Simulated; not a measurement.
# CuO2Ca2Br2, ωPBEh: a self-consistent calculation at fixed positions

Program: an electronic-structure code (development build), plane waves with its own PAW datasets. The cell is strained, with displaced atoms. It was generated, and needn't be a real material.

## Input

Lengths are in Å, energies in eV and positions fractional. Keys for the starting density, mixing and convergence are left out.

```yaml
crystal:
  lattice:
    - [0.041653, 3.891807, -0.02807]
    - [3.948707, 0.041653, 0.076102]
    - [1.825655, 2.029258, -8.702368]
  atoms:
    - { symbol: Cu, position: [0.00764, 0.971834, 0.999695] }
    - { symbol: O, position: [0.51233, 0.030428, 0.99574] }
    - { symbol: O, position: [0.984095, 0.462739, 0.99994] }
    - { symbol: Ca, position: [0.421824, 0.431693, 0.181656] }
    - { symbol: Ca, position: [0.582573, 0.590459, 0.813247] }
    - { symbol: Br, position: [0.15205, 0.17958, 0.654488] }
    - { symbol: Br, position: [0.82287, 0.824729, 0.344305] }
kpoints:
  mp_grid: { grid: [3, 3, 1], shift: [0, 0, 0] }
magnetization:
  spin_polarized: false
scf:
  occupations: { method: methfessel_paxton, width: 0.0106 }
hamiltonian:
  pseudopotentials: { kind: paw }
  xc: wpbeh
total_charge: 1
basis:
  ecutwfc: 420
```

## Result

The hybrid ran on the mesh above. Its free energy and density were then corrected to a 5×5×2 mesh, by adding the change that a PBE run showed between the two meshes.

- Free energy: -16979.3294 eV per cell, -2425.6185 eV per atom (its zero depends on the PAW datasets)
- Valence electrons: 64
- k-points at the start of the run: 5
- Spin: not polarised

Electrons near each atom are the smooth valence density's integral over a sphere (radii in Å: Cu 1.40, O 0.95, Ca 1.40, Br 1.40). The spheres may overlap, only waves up to 11 Å⁻¹ are summed, and the values aren't ionic charges.

| Atom | Electrons |
|---|---|
| Cu 1 | 18.85 |
| O 2 | 5.62 |
| O 3 | 5.63 |
| Ca 4 | 8.34 |
| Ca 5 | 8.32 |
| Br 6 | 5.99 |
| Br 7 | 5.98 |

Long-wave Fourier components of the smooth valence density, as its integral over the cell times exp(-iG·r), in electrons:

| h k l | d, Å | Re | Im |
|---|---|---|---|
| 0 0 1 | 8.721 | 30.0 | 0.28 |
| 0 0 2 | 4.360 | 13.9 | 0.02 |
| 0 1 0 | 3.881 | 7.52 | 1.38 |
| 0 1 1 | 3.817 | 9.14 | 1.30 |
| 1 0 1 | 3.810 | 8.60 | 0.32 |
| 1 0 0 | 3.785 | 8.24 | 0.65 |
| 0 1 -1 | 3.326 | 8.96 | 0.49 |
| 1 0 2 | 3.256 | 11.1 | -0.59 |
| 1 0 -1 | 3.211 | 9.37 | -0.29 |
| 0 1 2 | 3.207 | 11.0 | 0.85 |
| 0 0 3 | 2.907 | 17.8 | 0.00 |
| 1 1 1 | 2.801 | 20.8 | 1.08 |
| 1 -1 0 | 2.741 | 19.9 | -2.03 |
| 1 1 0 | 2.680 | 8.74 | 0.90 |

A later search on this cell and these settings reached a state 2.3 meV per atom lower, so the state above isn't the ground state.
